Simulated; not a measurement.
# FeCl2, PBE0: a self-consistent calculation at fixed positions

Program: an electronic-structure code (development build), plane waves with its own PAW datasets. The cell is a known structure type with other elements put in, at an estimated volume. It was generated, and needn't be a real material.

## Input

Lengths are in Å, energies in eV and positions fractional. Keys for the starting density, mixing and convergence are left out.

```yaml
crystal:
  lattice:
    - [1.007401, -1.541787, -2.987744]
    - [-0.014123, 1.841674, -2.987744]
    - [5.106645, 1.541787, 2.987744]
  atoms:
    - { symbol: Fe, position: [0.0, 0.0, 0.0], spin: 4.0 }
    - { symbol: Cl, position: [0.25, 0.25, 0.75], spin: 0.0 }
    - { symbol: Cl, position: [0.75, 0.75, 0.25], spin: 0.0 }
kpoints:
  mp_grid: { grid: [4, 4, 2], shift: [0, 0, 0] }
magnetization:
  spin_polarized: true
scf:
  occupations: { method: cold, width: 0.0114 }
hamiltonian:
  pseudopotentials: { kind: paw }
  xc: pbe0
basis:
  ecutwfc: 420
```

## Result

The hybrid ran on the mesh above. Its free energy and density were then corrected to a 6×6×3 mesh, by adding the change that a PBE run showed between the two meshes.

- Free energy: -6643.6107 eV per cell, -2214.5369 eV per atom (its zero depends on the PAW datasets)
- Valence electrons: 30
- Spin: collinear
- Total spin moment of the cell: about 4.0 μB

Electrons near each atom are the smooth valence density's integral over a sphere (radii in Å: Fe 1.40, Cl 1.28). The spheres may overlap, only waves up to 11 Å⁻¹ are summed, and the values aren't ionic charges. The spin moments are the program's own, from other spheres that don't overlap.

| Atom | Electrons | Spin moment, μB |
|---|---|---|
| Fe 1 | 15.05 | 3.62 |
| Cl 2 | 6.28 | 0.10 |
| Cl 3 | 6.28 | 0.10 |

Long-wave Fourier components of the smooth valence density, as the integral over the cell of the density times exp(-iG·r), in electrons:

| h k l | d, Å | Re | Im |
|---|---|---|---|
| 0 0 1 | 5.767 | 14.2 | 0.00 |
| 0 1 0 | 3.007 | 11.3 | 0.00 |
| 1 0 0 | 3.007 | 11.2 | 0.00 |
| 1 1 -1 | 2.988 | 11.2 | 0.00 |
| 0 0 2 | 2.883 | 4.49 | 0.00 |
| 1 0 -1 | 2.880 | 4.37 | 0.00 |
| 0 1 -1 | 2.880 | 4.46 | 0.00 |
| 1 1 0 | 2.860 | 4.39 | 0.00 |
| 0 1 1 | 2.494 | 15.1 | 0.00 |
| 1 0 1 | 2.494 | 15.2 | 0.00 |
| 1 1 -2 | 2.485 | 15.2 | 0.00 |
| 1 0 -2 | 2.291 | 9.36 | 0.00 |
| 0 1 -2 | 2.291 | 9.52 | 0.00 |
| 1 1 1 | 2.279 | 9.31 | 0.00 |

This state isn't known to be the ground state. The atoms' spin moments are those before the correction to the finer mesh.
